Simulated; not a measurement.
# Ba4Sb4Tl2, r2SCAN: a self-consistent calculation at fixed positions

Program: an electronic-structure code (development build), plane waves with its own PAW datasets. The cell is a known structure type with other elements put in, at an estimated volume. It was generated, and needn't be a real material.

## Input

Lengths are in Å, energies in eV and positions fractional. Keys for the starting density, mixing and convergence are left out.

```yaml
crystal:
  lattice:
    - [0.0, 0.0, 7.300628]
    - [7.41266, -3.772101, 3.650314]
    - [7.41266, 3.772101, -3.650314]
  atoms:
    - { symbol: Ba, position: [0.29777, 0.06494, 0.66048] }
    - { symbol: Ba, position: [0.70223, 0.93506, 0.33952] }
    - { symbol: Ba, position: [0.20223, 0.66048, 0.06494] }
    - { symbol: Ba, position: [0.79777, 0.33952, 0.93506] }
    - { symbol: Sb, position: [0.29336, 0.81765, 0.40437] }
    - { symbol: Sb, position: [0.70664, 0.18235, 0.59563] }
    - { symbol: Sb, position: [0.20664, 0.40437, 0.81765] }
    - { symbol: Sb, position: [0.79336, 0.59563, 0.18235] }
    - { symbol: Tl, position: [0.25, 0.5, 0.5] }
    - { symbol: Tl, position: [0.75, 0.5, 0.5] }
kpoints:
  mp_grid: { grid: [4, 3, 3], shift: [0.5, 0.5, 0.5] }
magnetization:
  spin_polarized: false
scf:
  occupations: { method: fermi_dirac, width: 0.1465 }
  lower_state_search: "off"
hamiltonian:
  pseudopotentials: { kind: paw }
  xc: r2scan
basis:
  ecutwfc: 500
```

## Result

- Free energy: -72780.3503 eV per cell, -7278.0350 eV per atom (its zero depends on the PAW datasets)
- Energy extrapolated to zero smearing: -72780.2424 eV per cell
- Valence electrons: 126
- k-points at the start of the run: 12
- Spin: not polarised

Electrons near each atom are the smooth valence density's integral over a sphere (radii in Å: Ba 1.40, Sb 1.40, Tl 1.40). The spheres may overlap, only waves up to 11 Å⁻¹ are summed, and the values aren't ionic charges.

| Atom | Electrons |
|---|---|
| Ba 1 | 7.32 |
| Ba 2 | 7.32 |
| Ba 3 | 7.32 |
| Ba 4 | 7.32 |
| Sb 5 | 13.16 |
| Sb 6 | 13.16 |
| Sb 7 | 13.16 |
| Sb 8 | 13.16 |
| Tl 9 | 11.45 |
| Tl 10 | 11.45 |

Long-wave Fourier components of the smooth valence density, as its integral over the cell times exp(-iG·r), in electrons:

| h k l | d, Å | Re | Im |
|---|---|---|---|
| 0 1 1 | 7.413 | 27.7 | 0.00 |
| 0 0 1 | 6.724 | -27.6 | 0.00 |
| 0 1 0 | 6.724 | -27.6 | 0.00 |
| 1 1 1 | 4.282 | -22.5 | 0.00 |
| 1 -1 -1 | 4.282 | 22.5 | 0.00 |
| 1 0 -2 | 4.282 | -22.5 | 0.00 |
| 1 2 0 | 4.282 | 22.5 | 0.00 |
| 0 1 2 | 4.134 | -17.3 | 0.00 |
| 0 2 1 | 4.134 | -17.3 | 0.00 |
| 0 1 -1 | 3.772 | -35.0 | 0.00 |
| 0 2 2 | 3.706 | -40.3 | 0.00 |
| 2 1 -1 | 3.650 | 43.1 | 0.00 |
| 0 0 2 | 3.362 | 11.7 | 0.00 |
| 0 2 0 | 3.362 | 11.7 | 0.00 |

This state isn't known to be the ground state.
